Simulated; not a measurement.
# C2H4Br2F2, a composed functional: a self-consistent calculation at fixed positions

Program: an electronic-structure code (development build), plane waves with its own PAW datasets. The cell is a known structure type with other elements put in, at an estimated volume. It was generated, and needn't be a real material.

## Input

Lengths are in Å, energies in eV and positions fractional. Keys for the starting density, mixing and convergence are left out.

```yaml
crystal:
  lattice:
    - [7.071382, 0.0, 0.0]
    - [0.0, 4.333881, 0.0]
    - [-1.638927, 0.0, 4.983372]
  atoms:
    - { symbol: C, position: [0.1916, 0.8602, 0.3506] }
    - { symbol: C, position: [0.8084, 0.3602, 0.6494] }
    - { symbol: H, position: [0.15, 0.6089, 0.292] }
    - { symbol: H, position: [0.85, 0.1089, 0.708] }
    - { symbol: H, position: [0.265, 0.894, 0.572] }
    - { symbol: H, position: [0.735, 0.394, 0.428] }
    - { symbol: Br, position: [0.3661, 0.9939, 0.1699] }
    - { symbol: Br, position: [0.6339, 0.4939, 0.8301] }
    - { symbol: F, position: [0.014, 0.0425, 0.2628] }
    - { symbol: F, position: [0.986, 0.5425, 0.7372] }
kpoints:
  mp_grid: { grid: [3, 4, 4], shift: [0.0, 0.5, 0.5] }
magnetization:
  spin_polarized: false
scf:
  occupations: { method: methfessel_paxton, width: 0.0157 }
  lower_state_search: "off"
hamiltonian:
  pseudopotentials: { kind: paw }
  xc: { exchange: { slater: 0.42, pbe: 0.58 }, correlation: pbe }
basis:
  ecutwfc: 420
```

## Result

- Free energy: -7606.5908 eV per cell, -760.6591 eV per atom (its zero depends on the PAW datasets)
- Energy extrapolated to zero smearing: -7606.5908 eV per cell
- Valence electrons: 40
- k-points at the start of the run: 12
- Spin: not polarised

Electrons near each atom are the smooth valence density's integral over a sphere (radii in Å: C 1.06, H 0.66, Br 1.40, F 0.96). The spheres may overlap, only waves up to 11 Å⁻¹ are summed, and the values aren't ionic charges.

| Atom | Electrons |
|---|---|
| C 1 | 4.46 |
| C 2 | 4.46 |
| H 3 | 0.80 |
| H 4 | 0.80 |
| H 5 | 0.82 |
| H 6 | 0.82 |
| Br 7 | 6.25 |
| Br 8 | 6.25 |
| F 9 | 6.75 |
| F 10 | 6.75 |

Long-wave Fourier components of the smooth valence density, as its integral over the cell times exp(-iG·r), in electrons:

| h k l | d, Å | Re | Im |
|---|---|---|---|
| 1 0 0 | 6.717 | 8.88 | 0.00 |
| 0 0 1 | 4.983 | -1.83 | 0.00 |
| 1 0 -1 | 4.780 | 7.17 | 0.00 |
| 1 1 0 | 3.642 | 5.36 | -9.86 |
| 1 -1 0 | 3.642 | -5.36 | -9.86 |
| 1 0 1 | 3.512 | -14.3 | 0.00 |
| 2 0 0 | 3.359 | 4.96 | 0.00 |
| 2 0 -1 | 3.304 | 2.01 | 0.00 |
| 0 1 1 | 3.270 | 0.74 | -17.5 |
| 0 1 -1 | 3.270 | -0.74 | 17.5 |
| 1 1 -1 | 3.211 | -1.35 | 7.42 |
| 1 -1 -1 | 3.211 | 1.35 | 7.42 |
| 1 1 1 | 2.728 | -3.96 | -6.85 |
| 1 -1 1 | 2.728 | 3.96 | -6.85 |

This state isn't known to be the ground state.
